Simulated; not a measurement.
# Sc2Ni2O4, PBE: a self-consistent calculation at fixed positions

Program: an electronic-structure code (development build), plane waves with its own PAW datasets. The cell is a known structure type with other elements put in, then strained and with its atoms displaced. It was generated, and needn't be a real material.

## Input

Lengths are in Å, energies in eV and positions fractional. Keys for the starting density, mixing and convergence are left out.

```yaml
crystal:
  lattice:
    - [3.349283, 0.075299, -0.059649]
    - [1.502616, -7.658749, -0.165002]
    - [0.065212, -0.064689, -3.669806]
  atoms:
    - { symbol: Sc, position: [0.324596, 0.346741, 0.750226] }
    - { symbol: Sc, position: [0.66654, 0.656831, 0.23745] }
    - { symbol: Ni, position: [0.055379, 0.881826, 0.739276] }
    - { symbol: Ni, position: [0.930577, 0.121249, 0.223695] }
    - { symbol: O, position: [0.928806, 0.117121, 0.741318] }
    - { symbol: O, position: [0.077997, 0.886884, 0.244119] }
    - { symbol: O, position: [0.174307, 0.639554, 0.747918] }
    - { symbol: O, position: [0.853923, 0.36774, 0.240226] }
kpoints:
  mp_grid: { grid: [5, 3, 5], shift: [0.0, 0.5, 0.5] }
magnetization:
  spin_polarized: false
scf:
  occupations: { method: fermi_dirac }
  lower_state_search: "off"
hamiltonian:
  pseudopotentials: { kind: paw }
  xc: pbe
basis:
  ecutwfc: 420
```

## Result

- Free energy: -18224.5943 eV per cell, -2278.0743 eV per atom (its zero depends on the PAW datasets)
- Energy extrapolated to zero smearing: -18224.5232 eV per cell
- Valence electrons: 82
- k-points at the start of the run: 38
- Spin: not polarised

Electrons near each atom are the smooth valence density's integral over a sphere (radii in Å: Sc 1.40, Ni 1.38, O 0.95). The spheres may overlap, only waves up to 11 Å⁻¹ are summed, and the values aren't ionic charges.

| Atom | Electrons |
|---|---|
| Sc 1 | 9.46 |
| Sc 2 | 9.46 |
| Ni 3 | 18.94 |
| Ni 4 | 18.92 |
| O 5 | 5.80 |
| O 6 | 5.79 |
| O 7 | 5.66 |
| O 8 | 5.65 |

Long-wave Fourier components of the smooth valence density, as its integral over the cell times exp(-iG·r), in electrons:

| h k l | d, Å | Re | Im |
|---|---|---|---|
| 0 1 0 | 7.687 | 15.1 | -0.05 |
| 0 2 0 | 3.843 | -3.70 | 0.11 |
| 0 0 1 | 3.666 | 2.20 | 0.20 |
| 0 1 1 | 3.357 | -8.44 | -1.56 |
| 1 0 0 | 3.300 | 33.0 | 0.34 |
| 0 1 -1 | 3.263 | 9.36 | -2.03 |
| 1 1 0 | 3.238 | 31.5 | 0.19 |
| 1 -1 0 | 2.862 | 17.5 | 1.61 |
| 1 2 0 | 2.744 | 20.0 | 1.17 |
| 0 2 1 | 2.702 | -20.0 | -2.57 |
| 0 2 -1 | 2.606 | 19.2 | -2.81 |
| 0 3 0 | 2.562 | -3.21 | -0.18 |
| 1 0 1 | 2.488 | 22.5 | 1.85 |
| 1 1 1 | 2.481 | -22.4 | -1.09 |

This state isn't known to be the ground state.
